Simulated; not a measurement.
# O4Cr2K2, PBEsol with spin-orbit coupling: a self-consistent calculation at fixed positions

Program: an electronic-structure code (development build), plane waves with its own PAW datasets. The cell is a known structure type with other elements put in, at an estimated volume. It was generated, and needn't be a real material.

## Input

Lengths are in Å, energies in eV and positions fractional. Keys for the starting density, mixing and convergence are left out.

```yaml
crystal:
  lattice:
    - [0.0, 3.18326535, 0.0]
    - [5.93244869, -3.18326535, 0.0]
    - [-0.78729096, 1.59163267, -5.82782373]
  atoms:
    - { symbol: O, position: [0.278, 0.3805, 0.205] }
    - { symbol: O, position: [0.278, 0.8805, 0.205] }
    - { symbol: O, position: [0.722, 0.1195, 0.795] }
    - { symbol: O, position: [0.722, 0.6195, 0.795] }
    - { symbol: Cr, position: [0.0, 0.0, 0.0], spin: 3, spin_axis: [-0.12923, 0.26125, -0.95658] }
    - { symbol: Cr, position: [0.0, 0.5, 0.0], spin: 3, spin_axis: [-0.12923, 0.26125, -0.95658] }
    - { symbol: K, position: [0.5, 0.25, 0.5] }
    - { symbol: K, position: [0.5, 0.75, 0.5] }
kpoints:
  mp_grid: { grid: [6, 3, 3], shift: [0.0, 0.0, 0.0] }
magnetization:
  noncollinear: true
  spin_orbit: true
scf:
  occupations: { method: gaussian, width: 0.0111 }
hamiltonian:
  pseudopotentials: { kind: paw_fr }
  xc: pbesol
basis:
  ecutwfc: 420
```

## Result

- Free energy: -11975.5455 eV per cell, -1496.9432 eV per atom (its zero depends on the PAW datasets)
- Energy extrapolated to zero smearing: -11975.5455 eV per cell
- Valence electrons: 70
- k-points at the start of the run: 28
- Spin: spinor wavefunctions
- Total spin moment of the cell: about (-0.8, 1.6, -5.7) μB

Electrons near each atom are the smooth valence density's integral over a sphere (radii in Å: O 0.95, Cr 1.40, K 1.40). The spheres may overlap, only waves up to 11 Å⁻¹ are summed, and the values aren't ionic charges. The spin moments are the program's own, under a smooth weight round each atom that overlaps its neighbours', so an atom can show some of a neighbour's spin and they needn't add up to the total.

| Atom | Electrons | Spin moment (x, y, z), μB |
|---|---|---|
| O 1 | 5.55 | -0.01, 0.02, -0.07 |
| O 2 | 5.55 | -0.01, 0.02, -0.07 |
| O 3 | 5.55 | -0.01, 0.02, -0.07 |
| O 4 | 5.55 | -0.01, 0.02, -0.07 |
| Cr 5 | 12.98 | -0.36, 0.72, -2.63 |
| Cr 6 | 12.98 | -0.36, 0.72, -2.63 |
| K 7 | 7.99 | 0.00, 0.00, 0.00 |
| K 8 | 7.99 | 0.00, 0.00, 0.00 |

Long-wave Fourier components of the smooth valence density, as its integral over the cell times exp(-iG·r), in electrons:

| h k l | d, Å | Re | Im |
|---|---|---|---|
| 0 0 1 | 5.828 | 15.8 | 0.00 |
| 0 2 0 | 2.939 | 9.54 | 0.00 |
| 0 0 2 | 2.914 | 13.1 | 0.00 |
| 0 2 -1 | 2.778 | 11.0 | 0.00 |
| 1 0 0 | 2.762 | 5.16 | 0.00 |
| 1 -2 1 | 2.762 | 5.16 | 0.00 |
| 1 -2 0 | 2.683 | 9.81 | 0.00 |
| 1 0 1 | 2.683 | 9.81 | 0.00 |
| 0 2 1 | 2.494 | 39.8 | 0.00 |
| 1 0 -1 | 2.343 | 36.1 | 0.00 |
| 1 -2 2 | 2.343 | 36.1 | 0.00 |
| 0 2 -2 | 2.224 | -0.33 | 0.00 |
| 1 -2 -1 | 2.205 | 2.63 | 0.00 |
| 1 0 2 | 2.205 | 2.63 | 0.00 |

This state isn't known to be the ground state.
